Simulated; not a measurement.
# TaS2Na, r2SCAN: a self-consistent calculation at fixed positions

Program: an electronic-structure code (development build), plane waves with its own PAW datasets. The cell is a known structure type with other elements put in, then strained and with its atoms displaced. It was generated, and needn't be a real material.

## Input

Lengths are in Å, energies in eV and positions fractional. Keys for the starting density, mixing and convergence are left out.

```yaml
crystal:
  lattice:
    - [1.704206, 2.951833, -0.012172]
    - [-1.709715, 2.955013, 0.041918]
    - [-0.111431, -1.932982, 7.215937]
  atoms:
    - { symbol: Ta, position: [0.032518, 0.028415, 0.008] }
    - { symbol: S, position: [0.613023, 0.616119, 0.8245] }
    - { symbol: Na, position: [0.823472, 0.801616, 0.47083] }
    - { symbol: S, position: [0.429488, 0.424988, 0.206859] }
kpoints:
  mp_grid: { grid: [6, 6, 3], shift: [0.0, 0.0, 0.0] }
magnetization:
  spin_polarized: false
scf:
  occupations: { method: gaussian, width: 0.0121 }
  lower_state_search: "off"
hamiltonian:
  pseudopotentials: { kind: paw }
  xc: r2scan
basis:
  ecutwfc: 500
```

## Result

- Free energy: -13248.6201 eV per cell, -3312.1550 eV per atom (its zero depends on the PAW datasets)
- Energy extrapolated to zero smearing: -13248.6201 eV per cell
- Valence electrons: 34
- k-points at the start of the run: 56
- Spin: not polarised

Electrons near each atom are the smooth valence density's integral over a sphere (radii in Å: Ta 1.40, S 1.32, Na 1.40). The spheres may overlap, only waves up to 11 Å⁻¹ are summed, and the values aren't ionic charges.

| Atom | Electrons |
|---|---|
| Ta 1 | 11.59 |
| S 2 | 5.75 |
| Na 3 | 8.30 |
| S 4 | 5.71 |

Long-wave Fourier components of the smooth valence density, as its integral over the cell times exp(-iG·r), in electrons:

| h k l | d, Å | Re | Im |
|---|---|---|---|
| 0 0 1 | 7.223 | 6.94 | -2.46 |
| 0 0 2 | 3.611 | 9.35 | 2.80 |
| 0 1 0 | 2.943 | 4.19 | 5.68 |
| 1 1 -1 | 2.922 | 6.10 | -6.94 |
| 1 0 0 | 2.917 | 4.92 | 5.18 |
| 1 0 -1 | 2.865 | 3.31 | -6.26 |
| 1 1 0 | 2.857 | 3.03 | 1.79 |
| 0 1 -1 | 2.829 | 4.08 | -6.54 |
| 0 1 1 | 2.631 | 1.27 | -6.74 |
| 1 1 -2 | 2.582 | -0.87 | 4.39 |
| 1 0 1 | 2.569 | 0.47 | -6.62 |
| 1 0 -2 | 2.466 | 12.9 | 3.84 |
| 1 1 1 | 2.452 | 12.7 | -6.78 |
| 0 0 3 | 2.408 | -3.10 | -2.97 |

This state isn't known to be the ground state.
